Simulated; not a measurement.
# Re2O6Pb2, r2SCAN +U: a self-consistent calculation at fixed positions

Program: an electronic-structure code (development build), plane waves with its own PAW datasets. The cell is a known structure type with other elements put in, at an estimated volume. It was generated, and needn't be a real material.

## Input

Lengths are in Å, energies in eV and positions fractional. Keys for the starting density, mixing and convergence are left out.

```yaml
crystal:
  lattice:
    - [0.0, 4.0193282, 4.0193282]
    - [4.0193282, 0.0, 4.0193282]
    - [4.0193282, 4.0193282, 0.0]
  atoms:
    - { symbol: Re, position: [0.0, 0.0, 0.0], spin: 3.0 }
    - { symbol: Re, position: [0.5, 0.5, 0.5], spin: 3.0 }
    - { symbol: O, position: [0.75, 0.25, 0.25] }
    - { symbol: O, position: [0.25, 0.75, 0.75] }
    - { symbol: O, position: [0.25, 0.75, 0.25] }
    - { symbol: O, position: [0.75, 0.25, 0.75] }
    - { symbol: O, position: [0.25, 0.25, 0.75] }
    - { symbol: O, position: [0.75, 0.75, 0.25] }
    - { symbol: Pb, position: [0.25, 0.25, 0.25] }
    - { symbol: Pb, position: [0.75, 0.75, 0.75] }
kpoints:
  mp_grid: { grid: [4, 4, 4], shift: [0.0, 0.0, 0.0] }
magnetization:
  spin_polarized: true
scf:
  occupations: { method: fermi_dirac }
hamiltonian:
  pseudopotentials: { kind: paw }
  xc: r2scan
  hubbard:
    projectors: all-electron-ortho-atomic
    sites: [{ species: Re, l: d, u_eff: 1.27 }]
basis:
  ecutwfc: 500
```

## Result

- Free energy: -49010.8541 eV per cell, -4901.0854 eV per atom (its zero depends on the PAW datasets)
- Energy extrapolated to zero smearing: -49010.8532 eV per cell
- Valence electrons: 94
- k-points at the start of the run: 36 (the crystal's symmetry wasn't imposed)
- Spin: collinear
- Total spin moment of the cell: about 0.0 μB

Electrons near each atom are the smooth valence density's integral over a sphere (radii in Å: Re 1.40, O 0.95, Pb 1.40). The spheres may overlap, only waves up to 11 Å⁻¹ are summed, and the values aren't ionic charges. The spin moments are the program's own, from other spheres that don't overlap.

| Atom | Electrons | Spin moment, μB |
|---|---|---|
| Re 1 | 14.06 | -1.33 |
| Re 2 | 14.06 | 1.33 |
| O 3 | 5.77 | 0.00 |
| O 4 | 5.77 | 0.00 |
| O 5 | 5.77 | 0.00 |
| O 6 | 5.77 | 0.00 |
| O 7 | 5.77 | 0.00 |
| O 8 | 5.77 | 0.00 |
| Pb 9 | 11.74 | 0.00 |
| Pb 10 | 11.74 | 0.00 |

Long-wave Fourier components of the smooth valence density, as its integral over the cell times exp(-iG·r), in electrons:

| h k l | d, Å | Re | Im |
|---|---|---|---|
| 0 1 1 | 4.019 | 12.1 | 0.00 |
| 1 0 1 | 4.019 | 12.1 | 0.00 |
| 1 1 0 | 4.019 | 12.1 | 0.00 |
| 0 1 -1 | 2.842 | 20.6 | 0.00 |
| 1 0 -1 | 2.842 | 20.6 | 0.00 |
| 1 1 2 | 2.842 | 20.6 | 0.00 |
| 1 2 1 | 2.842 | 20.6 | 0.00 |
| 1 -1 0 | 2.842 | 20.6 | 0.00 |
| 2 1 1 | 2.842 | 20.6 | 0.00 |
| 0 0 2 | 2.321 | -21.0 | 0.00 |
| 0 2 0 | 2.321 | -21.0 | 0.00 |
| 2 0 0 | 2.321 | -21.0 | 0.00 |
| 2 2 2 | 2.321 | -21.0 | 0.00 |
| 0 2 2 | 2.010 | 36.3 | 0.00 |

This state isn't known to be the ground state.
